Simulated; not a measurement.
# Ag24Sc6, a composed functional: a self-consistent calculation at fixed positions

Program: an electronic-structure code (development build), plane waves with its own PAW datasets. The cell is a slab in vacuum. It was generated, and needn't be a real material.

## Input

Lengths are in Å, energies in eV and positions fractional. Keys for the starting density, mixing and convergence are left out.

```yaml
crystal:
  lattice:
    - [4.064946, 0.0, 0.0]
    - [2.032045, 4.74879, 0.0]
    - [0.0, 0.0, 39.961549]
  atoms:
    - { symbol: Ag, position: [0.125629, 0.813834, 0.058337] }
    - { symbol: Ag, position: [0.686665, 0.81552, 0.173076] }
    - { symbol: Ag, position: [0.138119, 0.790905, 0.288319] }
    - { symbol: Ag, position: [0.683143, 0.794318, 0.404528] }
    - { symbol: Ag, position: [0.185622, 0.768746, 0.52424] }
    - { symbol: Ag, position: [0.635352, 0.778457, 0.636867] }
    - { symbol: Ag, position: [0.833597, 0.402532, 0.078776] }
    - { symbol: Ag, position: [0.330202, 0.398244, 0.19835] }
    - { symbol: Ag, position: [0.847373, 0.407724, 0.317475] }
    - { symbol: Ag, position: [0.337132, 0.410288, 0.429761] }
    - { symbol: Ag, position: [0.837549, 0.379988, 0.547302] }
    - { symbol: Ag, position: [0.39232, 0.394509, 0.665135] }
    - { symbol: Ag, position: [0.474932, 0.205026, 0.032774] }
    - { symbol: Ag, position: [0.942119, 0.192528, 0.151415] }
    - { symbol: Ag, position: [0.394831, 0.221919, 0.267546] }
    - { symbol: Ag, position: [0.955145, 0.211175, 0.384463] }
    - { symbol: Ag, position: [0.474736, 0.185719, 0.49952] }
    - { symbol: Ag, position: [0.943618, 0.202371, 0.617834] }
    - { symbol: Ag, position: [0.713696, 0.616846, 0.011964] }
    - { symbol: Ag, position: [0.247832, 0.589095, 0.128573] }
    - { symbol: Ag, position: [0.7826, 0.60556, 0.241064] }
    - { symbol: Ag, position: [0.252108, 0.60474, 0.353207] }
    - { symbol: Ag, position: [0.763856, 0.590675, 0.475489] }
    - { symbol: Ag, position: [0.263066, 0.618058, 0.590546] }
    - { symbol: Sc, position: [0.548037, 0.0042, 0.102908] }
    - { symbol: Sc, position: [0.033207, 0.989388, 0.221055] }
    - { symbol: Sc, position: [0.570043, 0.985209, 0.336942] }
    - { symbol: Sc, position: [0.03382, 0.989135, 0.454067] }
    - { symbol: Sc, position: [0.51818, 0.983772, 0.570921] }
    - { symbol: Sc, position: [0.012314, 0.989426, 0.685648] }
kpoints:
  mp_grid: { grid: [5, 4, 1], shift: [0.0, 0.0, 0.0] }
magnetization:
  spin_polarized: false
scf:
  occupations: { method: fermi_dirac, width: 0.0232 }
  lower_state_search: "off"
hamiltonian:
  pseudopotentials: { kind: paw }
  xc: { exchange: r2scan, correlation: pbe }
basis:
  ecutwfc: 500
```

## Result

- Free energy: -195328.1486 eV per cell, -6510.9383 eV per atom (its zero depends on the PAW datasets)
- Energy extrapolated to zero smearing: -195328.1376 eV per cell
- Valence electrons: 522
- k-points at the start of the run: 11
- Spin: not polarised

Electrons near each atom are the smooth valence density's integral over a sphere (radii in Å: Ag 1.40, Sc 1.40). The spheres may overlap, only waves up to 11 Å⁻¹ are summed, and the values aren't ionic charges.

| Atom | Electrons |
|---|---|
| Ag 1 | 18.12 |
| Ag 2 | 18.20 |
| Ag 3 | 18.18 |
| Ag 4 | 18.14 |
| Ag 5 | 18.17 |
| Ag 6 | 18.16 |
| Ag 7 | 18.15 |
| Ag 8 | 18.18 |
| Ag 9 | 18.22 |
| Ag 10 | 18.14 |
| Ag 11 | 18.16 |
| Ag 12 | 18.09 |
| Ag 13 | 18.04 |
| Ag 14 | 18.16 |
| Ag 15 | 18.15 |
| Ag 16 | 18.14 |
| Ag 17 | 18.14 |
| Ag 18 | 18.15 |
| Ag 19 | 17.97 |
| Ag 20 | 18.13 |
| Ag 21 | 18.21 |
| Ag 22 | 18.25 |
| Ag 23 | 18.15 |
| Ag 24 | 18.22 |
| Sc 25 | 9.45 |
| Sc 26 | 9.50 |
| Sc 27 | 9.49 |
| Sc 28 | 9.45 |
| Sc 29 | 9.52 |
| Sc 30 | 9.28 |

Long-wave Fourier components of the smooth valence density, as its integral over the cell times exp(-iG·r), in electrons:

| h k l | d, Å | Re | Im |
|---|---|---|---|
| 0 0 1 | 39.962 | -107 | -161 |
| 0 0 2 | 19.981 | 41.5 | -105 |
| 0 0 3 | 13.320 | 24.6 | -2.81 |
| 0 0 4 | 9.990 | -25.1 | -28.3 |
| 0 0 5 | 7.992 | 11.9 | -45.8 |
| 0 0 6 | 6.660 | 25.5 | -13.2 |
| 0 0 7 | 5.709 | -12.7 | -15.2 |
| 0 0 8 | 4.995 | 4.87 | -49.2 |
| 0 1 0 | 4.749 | -48.9 | 4.71 |
| 0 1 1 | 4.716 | 12.5 | 20.6 |
| 0 1 -1 | 4.716 | 5.02 | -18.6 |
| 0 1 2 | 4.620 | -10.5 | 5.62 |
| 0 1 -2 | 4.620 | -6.83 | 3.18 |
| 0 1 3 | 4.473 | -11.7 | -1.36 |

This state isn't known to be the ground state.
